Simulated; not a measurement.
# W2Rh6, HSE06: a self-consistent calculation at fixed positions

Program: an electronic-structure code (development build), plane waves with its own PAW datasets. The cell is strained, with displaced atoms. It was generated, and needn't be a real material.

## Input

Lengths are in Å, energies in eV and positions fractional. Keys for the starting density, mixing and convergence are left out.

```yaml
crystal:
  lattice:
    - [5.444827, 0.097672, 0.09607]
    - [-2.637827, 4.668586, -0.048098]
    - [0.076637, -5.8e-05, 4.207302]
  atoms:
    - { symbol: W, position: [0.308158, 0.630628, 0.238593] }
    - { symbol: W, position: [0.746363, 0.346516, 0.718008] }
    - { symbol: Rh, position: [0.848339, 0.713689, 0.249916] }
    - { symbol: Rh, position: [0.131265, 0.800629, 0.665519] }
    - { symbol: Rh, position: [0.33385, 0.158942, 0.328247] }
    - { symbol: Rh, position: [0.189373, 0.345978, 0.78141] }
    - { symbol: Rh, position: [0.830146, 0.181162, 0.238122] }
    - { symbol: Rh, position: [0.660183, 0.835946, 0.806016] }
kpoints:
  mp_grid: { grid: [2, 2, 3], shift: [0, 0, 0] }
magnetization:
  spin_polarized: false
scf:
  occupations: { method: methfessel_paxton, width: 0.0404 }
hamiltonian:
  pseudopotentials: { kind: paw }
  xc: hse06
basis:
  ecutwfc: 420
```

## Result

The hybrid ran on the mesh above. Its free energy and density were then corrected to a 4×4×4 mesh, by adding the change that a PBE run showed between the two meshes.

- Free energy: -59196.8685 eV per cell, -7399.6086 eV per atom (its zero depends on the PAW datasets)
- Valence electrons: 130
- k-points at the start of the run: 8
- Spin: not polarised

Electrons near each atom are the smooth valence density's integral over a sphere (radii in Å: W 1.40, Rh 1.40). The spheres may overlap, only waves up to 11 Å⁻¹ are summed, and the values aren't ionic charges.

| Atom | Electrons |
|---|---|
| W 1 | 12.85 |
| W 2 | 12.92 |
| Rh 3 | 16.95 |
| Rh 4 | 17.31 |
| Rh 5 | 16.92 |
| Rh 6 | 17.01 |
| Rh 7 | 17.07 |
| Rh 8 | 16.86 |

Long-wave Fourier components of the smooth valence density, as the integral over the cell of the density times exp(-iG·r), in electrons:

| h k l | d, Å | Re | Im |
|---|---|---|---|
| 1 0 0 | 4.787 | 11.1 | 0.84 |
| 0 1 0 | 4.715 | 0.68 | 1.96 |
| 1 -1 0 | 4.640 | 1.44 | 3.49 |
| 0 0 1 | 4.205 | -6.08 | -1.51 |
| 1 0 1 | 3.209 | 1.78 | 9.44 |
| 1 -1 1 | 3.165 | -3.18 | 15.2 |
| 0 1 -1 | 3.140 | 1.90 | 5.83 |
| 0 1 1 | 3.137 | -7.90 | -2.83 |
| 1 0 -1 | 3.112 | -6.24 | 7.84 |
| 1 -1 -1 | 3.069 | 10.7 | 18.5 |
| 1 1 0 | 2.765 | -8.35 | 7.57 |
| 2 -1 0 | 2.720 | -9.13 | -9.57 |
| 1 -2 0 | 2.680 | -5.89 | -9.14 |
| 2 0 0 | 2.393 | -31.3 | 3.93 |

This state isn't known to be the ground state.
